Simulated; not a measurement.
# Co4CaTiO8, PBE +U: a self-consistent calculation at fixed positions

Program: an electronic-structure code (development build), plane waves with its own PAW datasets. The cell is a known structure type with other elements put in, at an estimated volume. It was generated, and needn't be a real material.

## Input

Lengths are in Å, energies in eV and positions fractional. Keys for the starting density, mixing and convergence are left out.

```yaml
crystal:
  lattice:
    - [0.0, 0.0, 4.63163793]
    - [3.70347066, -4.13194879, 2.31581847]
    - [3.70347066, 4.13194879, -2.31581847]
  atoms:
    - { symbol: Co, position: [0.6284, 0.1244, 0.4588] }
    - { symbol: Co, position: [0.294, 0.8756, 0.5412] }
    - { symbol: Co, position: [0.6284, 0.5412, 0.8756] }
    - { symbol: Co, position: [0.294, 0.4588, 0.1244] }
    - { symbol: Ca, position: [0.9339, 0.5, 0.5] }
    - { symbol: Ti, position: [0.0, 0.0, 0.0] }
    - { symbol: O, position: [0.2746, 0.1245, 0.4633] }
    - { symbol: O, position: [0.9358, 0.8755, 0.5367] }
    - { symbol: O, position: [0.2746, 0.5367, 0.8755] }
    - { symbol: O, position: [0.9358, 0.4633, 0.1245] }
    - { symbol: O, position: [0.4086, 0.6704, 0.3296] }
    - { symbol: O, position: [0.7494, 0.3296, 0.6704] }
    - { symbol: O, position: [0.581, 0.1872, 0.1872] }
    - { symbol: O, position: [0.581, 0.8128, 0.8128] }
kpoints:
  mp_grid: { grid: [5, 3, 3], shift: [0.5, 0.0, 0.0] }
magnetization:
  spin_polarized: true
scf:
  occupations: { method: fermi_dirac }
hamiltonian:
  pseudopotentials: { kind: paw }
  xc: pbe
  hubbard:
    projectors: all-electron-ortho-atomic
    sites: [{ species: Co, l: d, u_eff: 3.9 }]
basis:
  ecutwfc: 420
```

## Result

- Free energy: -29338.7454 eV per cell, -2095.6247 eV per atom (its zero depends on the PAW datasets)
- Energy extrapolated to zero smearing: -29338.6188 eV per cell
- Valence electrons: 138
- k-points at the start of the run: 16
- Spin: collinear
- Total spin moment of the cell: about 0.9 μB

Electrons near each atom are the smooth valence density's integral over a sphere (radii in Å: Co 1.39, Ca 1.40, Ti 1.40, O 0.95). The spheres may overlap, only waves up to 11 Å⁻¹ are summed, and the values aren't ionic charges. The spin moments are the program's own, from other spheres that don't overlap.

| Atom | Electrons | Spin moment, μB |
|---|---|---|
| Co 1 | 20.13 | -1.63 |
| Co 2 | 20.13 | 1.49 |
| Co 3 | 20.13 | -1.63 |
| Co 4 | 20.13 | 1.49 |
| Ca 5 | 9.06 | 0.00 |
| Ti 6 | 10.36 | 1.15 |
| O 7 | 6.01 | -0.02 |
| O 8 | 6.00 | -0.04 |
| O 9 | 6.01 | -0.02 |
| O 10 | 6.00 | -0.04 |
| O 11 | 6.02 | 0.02 |
| O 12 | 6.02 | -0.07 |
| O 13 | 5.90 | -0.04 |
| O 14 | 5.90 | -0.04 |

Long-wave Fourier components of the smooth valence density, as its integral over the cell times exp(-iG·r), in electrons:

| h k l | d, Å | Re | Im |
|---|---|---|---|
| 0 0 1 | 5.516 | -10.0 | 0.00 |
| 0 1 0 | 5.516 | -10.0 | 0.00 |
| 0 1 -1 | 4.132 | -19.0 | 0.00 |
| 1 1 -1 | 4.040 | -17.4 | -2.60 |
| 1 0 0 | 4.040 | -17.4 | -2.61 |
| 1 0 -1 | 3.927 | 17.3 | 1.16 |
| 1 1 0 | 3.927 | 17.3 | 1.16 |
| 0 1 1 | 3.704 | -46.4 | 0.00 |
| 1 0 1 | 2.846 | -9.25 | -1.37 |
| 1 1 -2 | 2.846 | -9.23 | -1.38 |
| 1 2 -1 | 2.846 | -9.23 | -1.38 |
| 1 -1 0 | 2.846 | -9.25 | -1.37 |
| 0 0 2 | 2.758 | 30.0 | 0.01 |
| 0 2 0 | 2.758 | 30.0 | -0.01 |

This state isn't known to be the ground state.
